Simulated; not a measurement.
# Ca2Cd2O8, a composed functional: a self-consistent calculation at fixed positions

Program: an electronic-structure code (development build), plane waves with its own PAW datasets. The cell is a known structure type with other elements put in, at an estimated volume, with no exact symmetry. It was generated, and needn't be a real material.

## Input

Lengths are in Å, energies in eV and positions fractional. Keys for the starting density, mixing and convergence are left out.

```yaml
crystal:
  lattice:
    - [5.36160198, 0.00290238, -0.00195557]
    - [0.00338187, 6.2452641, 0.00682571]
    - [-0.1453057, 0.00582812, 5.3954847]
  atoms:
    - { symbol: Ca, position: [0.990417, 0.166795, 0.248072] }
    - { symbol: Ca, position: [0.007733, 0.815105, 0.745633] }
    - { symbol: Cd, position: [0.49633, 0.306395, 0.760059] }
    - { symbol: Cd, position: [0.496089, 0.697966, 0.241136] }
    - { symbol: O, position: [0.235649, 0.385586, 0.3754] }
    - { symbol: O, position: [0.754954, 0.374523, 0.122059] }
    - { symbol: O, position: [0.760261, 0.625095, 0.618668] }
    - { symbol: O, position: [0.247626, 0.631458, 0.881962] }
    - { symbol: O, position: [0.191744, 0.092619, 0.936922] }
    - { symbol: O, position: [0.78867, 0.091917, 0.535219] }
    - { symbol: O, position: [0.807542, 0.903597, 0.053376] }
    - { symbol: O, position: [0.19046, 0.910396, 0.460043] }
kpoints:
  mp_grid: { grid: [4, 3, 4], shift: [0.5, 0.5, 0.5] }
magnetization:
  spin_polarized: false
scf:
  occupations: { method: fermi_dirac }
  lower_state_search: "off"
hamiltonian:
  pseudopotentials: { kind: paw }
  xc:
    exchange: { pbe: { weight: 1.0, kappa: 1.08, mu: 0.1554 } }
    correlation: { pbe: { weight: 1.0, beta: 0.0804 } }
basis:
  ecutwfc: 420
```

## Result

- Free energy: -24473.2762 eV per cell, -2039.4397 eV per atom (its zero depends on the PAW datasets)
- Energy extrapolated to zero smearing: -24472.8837 eV per cell
- Valence electrons: 108
- k-points at the start of the run: 24
- Spin: not polarised

Electrons near each atom are the smooth valence density's integral over a sphere (radii in Å: Ca 1.40, Cd 1.40, O 0.95). The spheres may overlap, only waves up to 11 Å⁻¹ are summed, and the values aren't ionic charges.

| Atom | Electrons |
|---|---|
| Ca 1 | 9.68 |
| Ca 2 | 9.93 |
| Cd 3 | 18.41 |
| Cd 4 | 18.41 |
| O 5 | 5.36 |
| O 6 | 5.40 |
| O 7 | 5.40 |
| O 8 | 5.45 |
| O 9 | 5.40 |
| O 10 | 5.39 |
| O 11 | 5.40 |
| O 12 | 5.43 |

Long-wave Fourier components of the smooth valence density, as its integral over the cell times exp(-iG·r), in electrons:

| h k l | d, Å | Re | Im |
|---|---|---|---|
| 0 1 0 | 6.245 | -1.54 | 1.08 |
| 0 0 1 | 5.395 | 1.59 | -0.09 |
| 1 0 0 | 5.360 | -9.94 | -0.49 |
| 0 1 1 | 4.087 | 9.44 | -0.79 |
| 0 1 -1 | 4.078 | -11.2 | 0.34 |
| 1 1 0 | 4.069 | 22.7 | 0.94 |
| 1 -1 0 | 4.065 | 20.6 | 0.04 |
| 1 0 -1 | 3.855 | -3.74 | -0.15 |
| 1 0 1 | 3.752 | -0.12 | -0.60 |
| 1 -1 -1 | 3.282 | -37.5 | -0.48 |
| 1 1 -1 | 3.280 | 36.8 | 0.54 |
| 1 1 1 | 3.219 | -33.7 | -1.59 |
| 1 -1 1 | 3.213 | 38.5 | 0.86 |
| 0 2 0 | 3.123 | -21.0 | -0.21 |

This state isn't known to be the ground state.
